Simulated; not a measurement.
# Nb6In2, LDA: a self-consistent calculation at fixed positions

Program: an electronic-structure code (development build), plane waves with its own PAW datasets. The cell is disordered. It was generated, and needn't be a real material.

## Input

Lengths are in Å, energies in eV and positions fractional. Keys for the starting density, mixing and convergence are left out.

```yaml
crystal:
  lattice:
    - [5.157063, 1.118689, 0.111403]
    - [-0.645437, 5.012491, -0.379263]
    - [0.815782, -0.866321, 5.982724]
  atoms:
    - { symbol: Nb, position: [0.113131, 0.622315, 0.077926] }
    - { symbol: Nb, position: [0.944106, 0.175039, 0.26265] }
    - { symbol: Nb, position: [0.199368, 0.154849, 0.714466] }
    - { symbol: Nb, position: [0.521775, 0.051629, 0.038603] }
    - { symbol: Nb, position: [0.09877, 0.61963, 0.556872] }
    - { symbol: Nb, position: [0.563694, 0.600023, 0.277761] }
    - { symbol: In, position: [0.557587, 0.49301, 0.796705] }
    - { symbol: In, position: [0.700819, 0.99457, 0.59924] }
kpoints:
  mp_grid: { grid: [4, 4, 3], shift: [0.5, 0.0, 0.5] }
magnetization:
  spin_polarized: false
scf:
  occupations: { method: gaussian, width: 0.2261 }
  lower_state_search: "off"
hamiltonian:
  pseudopotentials: { kind: paw }
  xc: lda
basis:
  ecutwfc: 420
```

## Result

- Free energy: -37564.3921 eV per cell, -4695.5490 eV per atom (its zero depends on the PAW datasets)
- Energy extrapolated to zero smearing: -37564.2869 eV per cell
- Valence electrons: 104
- k-points at the start of the run: 24
- Spin: not polarised

Electrons near each atom are the smooth valence density's integral over a sphere (radii in Å: Nb 1.40, In 1.40). The spheres may overlap, only waves up to 11 Å⁻¹ are summed, and the values aren't ionic charges.

| Atom | Electrons |
|---|---|
| Nb 1 | 11.42 |
| Nb 2 | 11.44 |
| Nb 3 | 11.49 |
| Nb 4 | 11.38 |
| Nb 5 | 11.49 |
| Nb 6 | 11.47 |
| In 7 | 11.91 |
| In 8 | 12.14 |

Long-wave Fourier components of the smooth valence density, as its integral over the cell times exp(-iG·r), in electrons:

| h k l | d, Å | Re | Im |
|---|---|---|---|
| 0 0 1 | 5.872 | -0.99 | 2.22 |
| 1 0 0 | 5.204 | -3.78 | 0.31 |
| 0 1 0 | 4.898 | -2.97 | -0.83 |
| 0 1 -1 | 4.314 | -6.86 | -5.51 |
| 1 0 1 | 4.210 | -3.88 | -10.7 |
| 1 1 0 | 3.792 | 0.92 | 6.49 |
| 1 0 -1 | 3.642 | -13.9 | 1.68 |
| 0 1 1 | 3.378 | 2.20 | 0.92 |
| 1 -1 0 | 3.377 | -1.69 | 9.15 |
| 1 -1 1 | 3.329 | 3.78 | -0.99 |
| 1 1 -1 | 3.313 | 4.66 | 5.36 |
| 1 1 1 | 3.072 | -6.73 | -7.34 |
| 0 0 2 | 2.936 | -8.04 | -15.3 |
| 0 1 -2 | 2.842 | 3.02 | 20.7 |

This state isn't known to be the ground state.
